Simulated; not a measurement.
# Mn2Pt2, r2SCAN: a self-consistent calculation at fixed positions

Program: an electronic-structure code (development build), plane waves with its own PAW datasets. The cell is a slab in vacuum. It was generated, and needn't be a real material.

## Input

Lengths are in Å, energies in eV and positions fractional. Keys for the starting density, mixing and convergence are left out.

```yaml
crystal:
  lattice:
    - [2.786118, 0.0, 0.0]
    - [0.0109, 3.624859, 0.0]
    - [0.0, 0.0, 20.678066]
  atoms:
    - { symbol: Mn, position: [0.98599, 0.025853, 0.030973] }
    - { symbol: Mn, position: [0.054858, 0.025183, 0.166332] }
    - { symbol: Pt, position: [0.470603, 0.495962, 0.100409] }
    - { symbol: Pt, position: [0.490458, 0.511731, 0.241339] }
kpoints:
  mp_grid: { grid: [6, 5, 1], shift: [0.0, 0.0, 0.0] }
magnetization:
  spin_polarized: false
scf:
  occupations: { method: fermi_dirac }
  lower_state_search: "off"
hamiltonian:
  pseudopotentials: { kind: paw }
  xc: r2scan
basis:
  ecutwfc: 500
```

## Result

- Free energy: -32875.9306 eV per cell, -8218.9826 eV per atom (its zero depends on the PAW datasets)
- Energy extrapolated to zero smearing: -32875.7482 eV per cell
- Valence electrons: 66
- k-points at the start of the run: 16
- Spin: not polarised

Electrons near each atom are the smooth valence density's integral over a sphere (radii in Å: Mn 1.40, Pt 1.40). The spheres may overlap, only waves up to 11 Å⁻¹ are summed, and the values aren't ionic charges.

| Atom | Electrons |
|---|---|
| Mn 1 | 14.16 |
| Mn 2 | 14.47 |
| Pt 3 | 17.08 |
| Pt 4 | 16.80 |

Long-wave Fourier components of the smooth valence density, as its integral over the cell times exp(-iG·r), in electrons:

| h k l | d, Å | Re | Im |
|---|---|---|---|
| 0 0 1 | 20.678 | 37.4 | -44.0 |
| 0 0 2 | 10.339 | -5.67 | -36.3 |
| 0 0 3 | 6.893 | -10.1 | -7.14 |
| 0 0 4 | 5.170 | 5.05 | -3.43 |
| 0 0 5 | 4.136 | 2.84 | -12.5 |
| 0 1 0 | 3.625 | -2.51 | -3.09 |
| 0 1 1 | 3.570 | 4.70 | 4.89 |
| 0 1 -1 | 3.570 | 7.10 | -10.8 |
| 0 0 6 | 3.446 | -5.74 | -7.03 |
| 0 1 2 | 3.421 | 10.6 | -2.72 |
| 0 1 -2 | 3.421 | 15.4 | -0.83 |
| 0 1 3 | 3.208 | 1.64 | -6.26 |
| 0 1 -3 | 3.208 | 5.84 | 6.64 |
| 0 1 4 | 2.968 | 0.15 | 5.98 |

This state isn't known to be the ground state.
